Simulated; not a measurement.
# NbH3K, r2SCAN: a self-consistent calculation at fixed positions

Program: an electronic-structure code (development build), plane waves with its own PAW datasets. The cell is a stack of two films. It was generated, and needn't be a real material.

## Input

Lengths are in Å, energies in eV and positions fractional. Keys for the starting density, mixing and convergence are left out.

```yaml
crystal:
  lattice:
    - [3.654105, -0.019582, -0.000262]
    - [1.803196, 4.373785, 0.018725]
    - [-0.000336, 0.019855, 4.679837]
  atoms:
    - { symbol: Nb, position: [0.350891, 0.647811, 0.031536] }
    - { symbol: H, position: [0.792453, 0.721935, 0.259397] }
    - { symbol: H, position: [0.124592, 0.022182, 0.12177] }
    - { symbol: K, position: [0.486227, 0.033107, 0.791477] }
    - { symbol: H, position: [0.836118, 0.356654, 0.494914] }
kpoints:
  mp_grid: { grid: [5, 4, 4], shift: [0.5, 0.5, 0.5] }
magnetization:
  spin_polarized: false
scf:
  occupations: { method: fermi_dirac }
  lower_state_search: "off"
hamiltonian:
  pseudopotentials: { kind: paw }
  xc: r2scan
basis:
  ecutwfc: 500
```

## Result

- Free energy: -6147.4626 eV per cell, -1229.4925 eV per atom (its zero depends on the PAW datasets)
- Energy extrapolated to zero smearing: -6147.3964 eV per cell
- Valence electrons: 25
- k-points at the start of the run: 40
- Spin: not polarised

Electrons near each atom are the smooth valence density's integral over a sphere (radii in Å: Nb 1.40, H 0.66, K 1.40). The spheres may overlap, only waves up to 11 Å⁻¹ are summed, and the values aren't ionic charges.

| Atom | Electrons |
|---|---|
| Nb 1 | 11.31 |
| H 2 | 0.61 |
| H 3 | 0.73 |
| K 4 | 8.17 |
| H 5 | 0.52 |

Long-wave Fourier components of the smooth valence density, as its integral over the cell times exp(-iG·r), in electrons:

| h k l | d, Å | Re | Im |
|---|---|---|---|
| 0 0 1 | 4.680 | 10.9 | 3.09 |
| 0 1 0 | 4.383 | 1.10 | 6.18 |
| 1 0 0 | 3.386 | -8.77 | -5.70 |
| 1 1 0 | 3.360 | 2.11 | -0.74 |
| 0 1 1 | 3.213 | 1.11 | 11.4 |
| 0 1 -1 | 3.186 | -4.69 | 0.58 |
| 1 0 -1 | 2.748 | -4.39 | -1.68 |
| 1 0 1 | 2.739 | -4.82 | -10.1 |
| 1 1 1 | 2.733 | 3.94 | -4.93 |
| 1 1 -1 | 2.725 | 5.77 | 5.46 |
| 0 0 2 | 2.340 | 1.42 | -0.64 |
| 1 -1 0 | 2.294 | -4.54 | 2.77 |
| 1 2 0 | 2.270 | -6.36 | 4.15 |
| 0 2 0 | 2.192 | 1.99 | -5.40 |

This state isn't known to be the ground state.
